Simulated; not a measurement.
# AuF4, a composed functional: a self-consistent calculation at fixed positions

Program: an electronic-structure code (development build), plane waves with its own PAW datasets. The system is an isolated atom, molecule or cluster in a periodic box.

## Input

Lengths are in Å, energies in eV and positions fractional. Keys for the starting density, mixing and convergence are left out.

```yaml
crystal:
  lattice:
    - [11.771702, 0.0, 0.0]
    - [0.0, 11.771702, 0.0]
    - [0.0, 0.0, 11.771702]
  atoms:
    - { symbol: Au, position: [0.5, 0.5, 0.5] }
    - { symbol: F, position: [0.593583573, 0.593583573, 0.593583573] }
    - { symbol: F, position: [0.593583573, 0.406416427, 0.406416427] }
    - { symbol: F, position: [0.406416427, 0.593583573, 0.406416427] }
    - { symbol: F, position: [0.406416427, 0.406416427, 0.593583573] }
kpoints:
  mp_grid: { grid: [1, 1, 1], shift: [0, 0, 0] }
magnetization:
  spin_polarized: false
scf:
  occupations: { method: fermi_dirac }
hamiltonian:
  pseudopotentials: { kind: paw }
  xc: { exchange: pbe, correlation: pbe, exx: { coeff: 0.28 } }
basis:
  ecutwfc: 420
```

## Result

- Free energy: -16370.1662 eV per cell, -3274.0332 eV per atom (its zero depends on the PAW datasets)
- Valence electrons: 47
- Spin: not polarised

Electrons near each atom are the smooth valence density's integral over a sphere (radii in Å: Au 1.40, F 0.96). The spheres may overlap, only waves up to 11 Å⁻¹ are summed, and the values aren't ionic charges.

| Atom | Electrons |
|---|---|
| Au 1 | 18.15 |
| F 2 | 6.65 |
| F 3 | 6.65 |
| F 4 | 6.65 |
| F 5 | 6.65 |

Long-wave Fourier components of the smooth valence density, as its integral over the cell times exp(-iG·r), in electrons:

| h k l | d, Å | Re | Im |
|---|---|---|---|
| 0 0 1 | 11.772 | -41.1 | 0.00 |
| 0 1 0 | 11.772 | -41.1 | 0.00 |
| 1 0 0 | 11.772 | -41.1 | 0.00 |
| 0 1 1 | 8.324 | 36.2 | 0.00 |
| 0 1 -1 | 8.324 | 36.2 | 0.00 |
| 1 0 1 | 8.324 | 36.2 | 0.00 |
| 1 0 -1 | 8.324 | 36.2 | 0.00 |
| 1 1 0 | 8.324 | 36.2 | 0.00 |
| 1 -1 0 | 8.324 | 36.2 | 0.00 |
| 1 1 1 | 6.796 | -32.1 | -4.66 |
| 1 1 -1 | 6.796 | -32.1 | 4.66 |
| 1 -1 1 | 6.796 | -32.1 | 4.66 |
| 1 -1 -1 | 6.796 | -32.1 | -4.66 |
| 0 0 2 | 5.886 | 26.2 | 0.00 |

This state isn't known to be the ground state.
